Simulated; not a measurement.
# Na2Te4, LDA: a self-consistent calculation at fixed positions

Program: an electronic-structure code (development build), plane waves with its own PAW datasets. The cell is a known structure type with other elements put in, at an estimated volume. It was generated, and needn't be a real material.

## Input

Lengths are in Å, energies in eV and positions fractional. Keys for the starting density, mixing and convergence are left out.

```yaml
crystal:
  lattice:
    - [6.309077, 0.0, 0.0]
    - [0.0, 7.071427, 0.0]
    - [0.0, 0.0, 3.458375]
  atoms:
    - { symbol: Na, position: [0.0, 0.0, 0.0] }
    - { symbol: Na, position: [0.5, 0.5, 0.5] }
    - { symbol: Te, position: [0.1885, 0.3561, 0.0] }
    - { symbol: Te, position: [0.8115, 0.6439, 0.0] }
    - { symbol: Te, position: [0.6885, 0.1439, 0.5] }
    - { symbol: Te, position: [0.3115, 0.8561, 0.5] }
kpoints:
  mp_grid: { grid: [3, 3, 5], shift: [0.5, 0.0, 0.0] }
magnetization:
  spin_polarized: false
scf:
  occupations: { method: fermi_dirac }
  lower_state_search: "off"
hamiltonian:
  pseudopotentials: { kind: paw }
  xc: lda
basis:
  ecutwfc: 420
```

## Result

- Free energy: -30242.3929 eV per cell, -5040.3988 eV per atom (its zero depends on the PAW datasets)
- Energy extrapolated to zero smearing: -30242.3421 eV per cell
- Valence electrons: 82
- k-points at the start of the run: 12
- Spin: not polarised

Electrons near each atom are the smooth valence density's integral over a sphere (radii in Å: Na 1.40, Te 1.40). The spheres may overlap, only waves up to 11 Å⁻¹ are summed, and the values aren't ionic charges.

| Atom | Electrons |
|---|---|
| Na 1 | 8.68 |
| Na 2 | 8.68 |
| Te 3 | 14.04 |
| Te 4 | 14.04 |
| Te 5 | 14.04 |
| Te 6 | 14.04 |

Long-wave Fourier components of the smooth valence density, as its integral over the cell times exp(-iG·r), in electrons:

| h k l | d, Å | Re | Im |
|---|---|---|---|
| 1 1 0 | 4.708 | 3.83 | 0.00 |
| 1 -1 0 | 4.708 | 3.83 | 0.00 |
| 0 2 0 | 3.536 | 4.15 | 0.00 |
| 2 0 0 | 3.155 | -14.5 | 0.00 |
| 0 1 1 | 3.107 | -10.3 | 0.00 |
| 0 1 -1 | 3.107 | -10.3 | 0.00 |
| 1 2 0 | 3.084 | 34.5 | 0.00 |
| 1 -2 0 | 3.084 | -34.5 | 0.00 |
| 1 0 1 | 3.033 | 27.6 | 0.00 |
| 1 0 -1 | 3.033 | 27.6 | 0.00 |
| 2 1 0 | 2.881 | -20.0 | 0.00 |
| 2 -1 0 | 2.881 | 20.0 | 0.00 |
| 1 1 1 | 2.787 | -25.4 | 0.00 |
| 1 1 -1 | 2.787 | -25.4 | 0.00 |

This state isn't known to be the ground state.
